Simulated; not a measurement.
# LiCd15S16, PBE: a self-consistent calculation at fixed positions

Program: an electronic-structure code (development build), plane waves with its own PAW datasets. The cell is a crystal's, with a point defect. It was generated, and needn't be a real material.

## Input

Lengths are in Å, energies in eV and positions fractional. Keys for the starting density, mixing and convergence are left out.

```yaml
crystal:
  lattice:
    - [-5.90647039, 5.90647039, 5.90647039]
    - [5.90647039, -5.90647039, 5.90647039]
    - [5.90647039, 5.90647039, -5.90647039]
  atoms:
    - { symbol: Li, position: [0.0, 0.0, 0.0] }
    - { symbol: Cd, position: [0.0, 0.25, 0.75] }
    - { symbol: Cd, position: [0.0, 0.5, 0.5] }
    - { symbol: Cd, position: [0.0, 0.75, 0.25] }
    - { symbol: Cd, position: [0.25, 0.0, 0.75] }
    - { symbol: Cd, position: [0.25, 0.25, 0.5] }
    - { symbol: Cd, position: [0.25, 0.5, 0.25] }
    - { symbol: Cd, position: [0.25, 0.75, 0.0] }
    - { symbol: Cd, position: [0.5, 0.0, 0.5] }
    - { symbol: Cd, position: [0.5, 0.25, 0.25] }
    - { symbol: Cd, position: [0.5, 0.5, 0.0] }
    - { symbol: Cd, position: [0.5, 0.75, 0.75] }
    - { symbol: Cd, position: [0.75, 0.0, 0.25] }
    - { symbol: Cd, position: [0.75, 0.25, 0.0] }
    - { symbol: Cd, position: [0.75, 0.5, 0.75] }
    - { symbol: Cd, position: [0.75, 0.75, 0.5] }
    - { symbol: S, position: [0.25, 0.25, 0.25], spin: 0.25 }
    - { symbol: S, position: [0.25, 0.5, 0.0] }
    - { symbol: S, position: [0.25, 0.75, 0.75] }
    - { symbol: S, position: [0.25, 0.0, 0.5] }
    - { symbol: S, position: [0.5, 0.25, 0.0] }
    - { symbol: S, position: [0.5, 0.5, 0.75] }
    - { symbol: S, position: [0.5, 0.75, 0.5] }
    - { symbol: S, position: [0.5, 0.0, 0.25] }
    - { symbol: S, position: [0.75, 0.25, 0.75] }
    - { symbol: S, position: [0.75, 0.5, 0.5] }
    - { symbol: S, position: [0.75, 0.75, 0.25] }
    - { symbol: S, position: [0.75, 0.0, 0.0], spin: 0.25 }
    - { symbol: S, position: [0.0, 0.25, 0.5] }
    - { symbol: S, position: [0.0, 0.5, 0.25] }
    - { symbol: S, position: [0.0, 0.75, 0.0], spin: 0.25 }
    - { symbol: S, position: [0.0, 0.0, 0.75], spin: 0.25 }
kpoints:
  mp_grid: { grid: [2, 2, 2], shift: [0.0, 0.0, 0.0] }
magnetization:
  spin_polarized: true
scf:
  occupations: { method: fermi_dirac }
hamiltonian:
  pseudopotentials: { kind: paw }
  xc: pbe
basis:
  ecutwfc: 420
```

## Result

- Free energy: -138475.2903 eV per cell, -4327.3528 eV per atom (its zero depends on the PAW datasets)
- Energy extrapolated to zero smearing: -138475.1828 eV per cell
- Valence electrons: 399
- k-points at the start of the run: 3
- Spin: collinear, with every site's spin moment under 0.01 μB

Electrons near each atom are the smooth valence density's integral over a sphere (radii in Å: Li 1.40, Cd 1.40, S 1.32). The spheres may overlap, only waves up to 11 Å⁻¹ are summed, and the values aren't ionic charges.

| Atom | Electrons |
|---|---|
| Li 1 | 2.62 |
| Cd 2 | 18.72 |
| Cd 3 | 18.73 |
| Cd 4 | 18.72 |
| Cd 5 | 18.72 |
| Cd 6 | 18.72 |
| Cd 7 | 18.72 |
| Cd 8 | 18.72 |
| Cd 9 | 18.73 |
| Cd 10 | 18.72 |
| Cd 11 | 18.73 |
| Cd 12 | 18.72 |
| Cd 13 | 18.72 |
| Cd 14 | 18.72 |
| Cd 15 | 18.72 |
| Cd 16 | 18.72 |
| S 17 | 5.29 |
| S 18 | 5.34 |
| S 19 | 5.34 |
| S 20 | 5.34 |
| S 21 | 5.34 |
| S 22 | 5.34 |
| S 23 | 5.34 |
| S 24 | 5.34 |
| S 25 | 5.34 |
| S 26 | 5.34 |
| S 27 | 5.34 |
| S 28 | 5.29 |
| S 29 | 5.34 |
| S 30 | 5.34 |
| S 31 | 5.29 |
| S 32 | 5.29 |

Long-wave Fourier components of the smooth valence density, as its integral over the cell times exp(-iG·r), in electrons:

| h k l | d, Å | Re | Im |
|---|---|---|---|
| 0 0 1 | 8.353 | -16.0 | 0.00 |
| 0 1 0 | 8.353 | -16.0 | 0.00 |
| 0 1 -1 | 8.353 | -16.0 | 0.00 |
| 1 0 0 | 8.353 | -16.0 | 0.00 |
| 1 0 -1 | 8.353 | -16.0 | 0.00 |
| 1 -1 0 | 8.353 | -16.0 | 0.00 |
| 1 1 -1 | 5.907 | -15.2 | 0.00 |
| 1 -1 1 | 5.907 | -15.2 | 0.00 |
| 1 -1 -1 | 5.907 | -15.2 | 0.00 |
| 1 1 0 | 4.823 | -14.4 | 0.09 |
| 1 1 -2 | 4.823 | -14.4 | 0.09 |
| 0 1 1 | 4.823 | -14.4 | 0.09 |
| 0 1 -2 | 4.823 | -14.4 | 0.09 |
| 0 2 -1 | 4.823 | -14.4 | -0.09 |

This state isn't known to be the ground state.
